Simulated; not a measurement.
# As4B4I2, a composed functional: a self-consistent calculation at fixed positions

Program: an electronic-structure code (development build), plane waves with its own PAW datasets. The cell is a known structure type with other elements put in, then strained and with its atoms displaced. It was generated, and needn't be a real material.

## Input

Lengths are in Å, energies in eV and positions fractional. Keys for the starting density, mixing and convergence are left out.

```yaml
crystal:
  lattice:
    - [6.655439, -0.200387, 0.028584]
    - [-0.200387, 6.404204, -0.013611]
    - [0.019156, -0.009122, 4.531514]
  atoms:
    - { symbol: As, position: [0.138444, 0.663701, 0.485239] }
    - { symbol: As, position: [0.332463, 0.195293, 0.508887] }
    - { symbol: As, position: [0.853509, 0.360961, 0.482992] }
    - { symbol: As, position: [0.658651, 0.833899, 0.502638] }
    - { symbol: B, position: [0.362628, 0.859144, 0.486035] }
    - { symbol: B, position: [0.141095, 0.372889, 0.519905] }
    - { symbol: B, position: [0.63523, 0.108278, 0.539023] }
    - { symbol: B, position: [0.872545, 0.627338, 0.516812] }
    - { symbol: I, position: [0.006152, 0.015178, 0.990858] }
    - { symbol: I, position: [0.493587, 0.479584, 0.975691] }
kpoints:
  mp_grid: { grid: [3, 3, 4], shift: [0.5, 0.5, 0.0] }
magnetization:
  spin_polarized: false
scf:
  occupations: { method: fermi_dirac }
  lower_state_search: "off"
hamiltonian:
  pseudopotentials: { kind: paw }
  xc: { exchange: rpw86, correlation: pbe }
basis:
  ecutwfc: 420
```

## Result

- Free energy: -35308.9952 eV per cell, -3530.8995 eV per atom (its zero depends on the PAW datasets)
- Energy extrapolated to zero smearing: -35308.9257 eV per cell
- Valence electrons: 106
- k-points at the start of the run: 19
- Spin: not polarised

Electrons near each atom are the smooth valence density's integral over a sphere (radii in Å: As 1.40, B 1.15, I 1.40). The spheres may overlap, only waves up to 11 Å⁻¹ are summed, and the values aren't ionic charges.

| Atom | Electrons |
|---|---|
| As 1 | 14.98 |
| As 2 | 14.51 |
| As 3 | 14.83 |
| As 4 | 14.69 |
| B 5 | 2.94 |
| B 6 | 3.52 |
| B 7 | 3.02 |
| B 8 | 3.67 |
| I 9 | 15.08 |
| I 10 | 15.10 |

Long-wave Fourier components of the smooth valence density, as its integral over the cell times exp(-iG·r), in electrons:

| h k l | d, Å | Re | Im |
|---|---|---|---|
| 1 0 0 | 6.646 | 2.97 | -1.33 |
| 0 1 0 | 6.395 | -4.20 | -2.79 |
| 1 -1 0 | 4.756 | 11.8 | -0.90 |
| 0 0 1 | 4.531 | -31.0 | 2.00 |
| 1 1 0 | 4.473 | 4.45 | 1.85 |
| 1 0 1 | 3.759 | -2.14 | -3.66 |
| 1 0 -1 | 3.729 | -2.63 | 2.06 |
| 0 1 -1 | 3.704 | 2.71 | -3.51 |
| 0 1 1 | 3.691 | 4.88 | -2.61 |
| 2 0 0 | 3.323 | 6.71 | -0.76 |
| 1 -1 1 | 3.295 | 34.0 | 4.74 |
| 1 -1 -1 | 3.267 | 33.6 | -4.48 |
| 0 2 0 | 3.198 | 0.99 | 4.21 |
| 1 1 1 | 3.188 | 38.0 | -0.28 |

This state isn't known to be the ground state.
